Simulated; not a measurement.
# Co2ScSn, PBE0: a self-consistent calculation at fixed positions

Program: an electronic-structure code (development build), plane waves with its own PAW datasets. The cell is strained, with displaced atoms. It was generated, and needn't be a real material.

## Input

Lengths are in Å, energies in eV and positions fractional. Keys for the starting density, mixing and convergence are left out.

```yaml
crystal:
  lattice:
    - [-0.076714, 3.14083, 3.037657]
    - [3.035833, 0.057481, 2.903462]
    - [3.15386, 3.124662, -0.060546]
  atoms:
    - { symbol: Co, position: [0.274423, 0.27376, 0.242138] }
    - { symbol: Co, position: [0.77964, 0.747275, 0.770324] }
    - { symbol: Sc, position: [0.518369, 0.526007, 0.49596] }
    - { symbol: Sn, position: [0.028146, 0.996581, 0.968344] }
kpoints:
  mp_grid: { grid: [3, 4, 3], shift: [0, 0, 0] }
magnetization:
  spin_polarized: false
scf:
  occupations: { method: gaussian, width: 0.0405 }
hamiltonian:
  pseudopotentials: { kind: paw }
  xc: pbe0
basis:
  ecutwfc: 420
```

## Result

The hybrid ran on the mesh above. Its free energy and density were then corrected to a 5×5×5 mesh, by adding the change that a PBE run showed between the two meshes.

- Free energy: -18412.4980 eV per cell, -4603.1245 eV per atom (its zero depends on the PAW datasets)
- Valence electrons: 59
- k-points at the start of the run: 19
- Spin: not polarised

Electrons near each atom are the smooth valence density's integral over a sphere (radii in Å: Co 1.39, Sc 1.40, Sn 1.40). The spheres may overlap, only waves up to 11 Å⁻¹ are summed, and the values aren't ionic charges.

| Atom | Electrons |
|---|---|
| Co 1 | 16.89 |
| Co 2 | 16.90 |
| Sc 3 | 9.79 |
| Sn 4 | 12.58 |

Long-wave Fourier components of the smooth valence density, as the integral over the cell of the density times exp(-iG·r), in electrons:

| h k l | d, Å | Re | Im |
|---|---|---|---|
| 1 0 0 | 3.642 | 2.50 | -0.90 |
| 0 0 1 | 3.614 | 4.41 | 1.58 |
| 1 1 1 | 3.520 | 1.74 | 2.36 |
| 0 1 0 | 3.433 | -0.10 | 1.50 |
| 0 1 1 | 3.128 | -11.0 | 3.68 |
| 1 0 1 | 3.103 | -10.3 | 4.96 |
| 1 1 0 | 2.996 | -10.5 | 2.94 |
| 1 0 -1 | 2.236 | 30.9 | -5.57 |
| 1 1 2 | 2.219 | 30.0 | -6.02 |
| 1 -1 0 | 2.187 | 30.6 | -3.06 |
| 2 1 1 | 2.182 | 28.6 | -11.3 |
| 0 1 -1 | 2.129 | 29.8 | -2.34 |
| 1 2 1 | 2.098 | 28.2 | -8.03 |
| 0 1 2 | 1.915 | -0.97 | 2.69 |

This state isn't known to be the ground state. Spin polarisation was switched off, and a magnetic state may lie much lower.
